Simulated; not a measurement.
# CeSn2Ni2, PBE +U: a self-consistent calculation at fixed positions

Program: an electronic-structure code (development build), plane waves with its own PAW datasets. The cell matches entry 1525303 of the Crystallography Open Database, at 1.031 times its volume per atom.

## Input

Lengths are in Å, energies in eV and positions fractional. Keys for the starting density, mixing and convergence are left out.

```yaml
crystal:
  lattice:
    - [-2.24052996, 2.24052996, 5.12149995]
    - [2.24052996, -2.24052996, 5.12149995]
    - [2.24052996, 2.24052996, -5.12149995]
  atoms:
    - { symbol: Ce, position: [0.0, 0.0, 0.0] }
    - { symbol: Sn, position: [0.371, 0.371, 0.0] }
    - { symbol: Sn, position: [0.629, 0.629, 0.0] }
    - { symbol: Ni, position: [0.75, 0.25, 0.5] }
    - { symbol: Ni, position: [0.25, 0.75, 0.5] }
kpoints:
  mp_grid: { grid: [5, 5, 6], shift: [0.5, 0.5, 0.5] }
magnetization:
  spin_polarized: true
scf:
  occupations: { method: fermi_dirac }
hamiltonian:
  pseudopotentials: { kind: paw }
  xc: pbe
  hubbard:
    projectors: all-electron-ortho-atomic
    sites: [{ species: Ni, l: d, u_eff: 3.13 }]
basis:
  ecutwfc: 420
```

## Result

- Free energy: -30302.7669 eV per cell, -6060.5534 eV per atom (its zero depends on the PAW datasets)
- Energy extrapolated to zero smearing: -30302.6347 eV per cell
- Valence electrons: 76
- k-points at the start of the run: 45
- Spin: collinear
- Total spin moment of the cell: about 0.8 μB

Electrons near each atom are the smooth valence density's integral over a sphere (radii in Å: Ce 1.40, Sn 1.40, Ni 1.38). The spheres may overlap, only waves up to 11 Å⁻¹ are summed, and the values aren't ionic charges. The spin moments are the program's own, from other spheres that don't overlap.

| Atom | Electrons | Spin moment, μB |
|---|---|---|
| Ce 1 | 9.19 | 0.79 |
| Sn 2 | 12.51 | 0.00 |
| Sn 3 | 12.51 | 0.00 |
| Ni 4 | 17.68 | -0.01 |
| Ni 5 | 17.68 | -0.01 |

Long-wave Fourier components of the smooth valence density, as the integral over the cell of the density times exp(-iG·r), in electrons:

| h k l | d, Å | Re | Im |
|---|---|---|---|
| 1 1 -1 | 5.122 | -25.4 | 0.00 |
| 0 1 0 | 4.105 | -7.18 | 0.00 |
| 0 1 -1 | 4.105 | -7.18 | 0.00 |
| 1 0 0 | 4.105 | -7.18 | 0.00 |
| 1 0 -1 | 4.105 | -7.18 | 0.00 |
| 0 0 1 | 3.169 | -6.14 | 0.00 |
| 1 -1 0 | 3.169 | -6.14 | 0.00 |
| 1 2 -2 | 2.716 | 15.0 | 0.00 |
| 1 2 -1 | 2.716 | 15.0 | 0.00 |
| 2 1 -2 | 2.716 | 15.0 | 0.00 |
| 2 1 -1 | 2.716 | 15.0 | 0.00 |
| 0 2 -1 | 2.695 | 28.8 | 0.00 |
| 1 1 0 | 2.695 | 28.8 | 0.00 |
| 1 1 -2 | 2.695 | 28.8 | 0.00 |

This state isn't known to be the ground state. An open f shell has many self-consistent states, and a run often ends in a higher one.
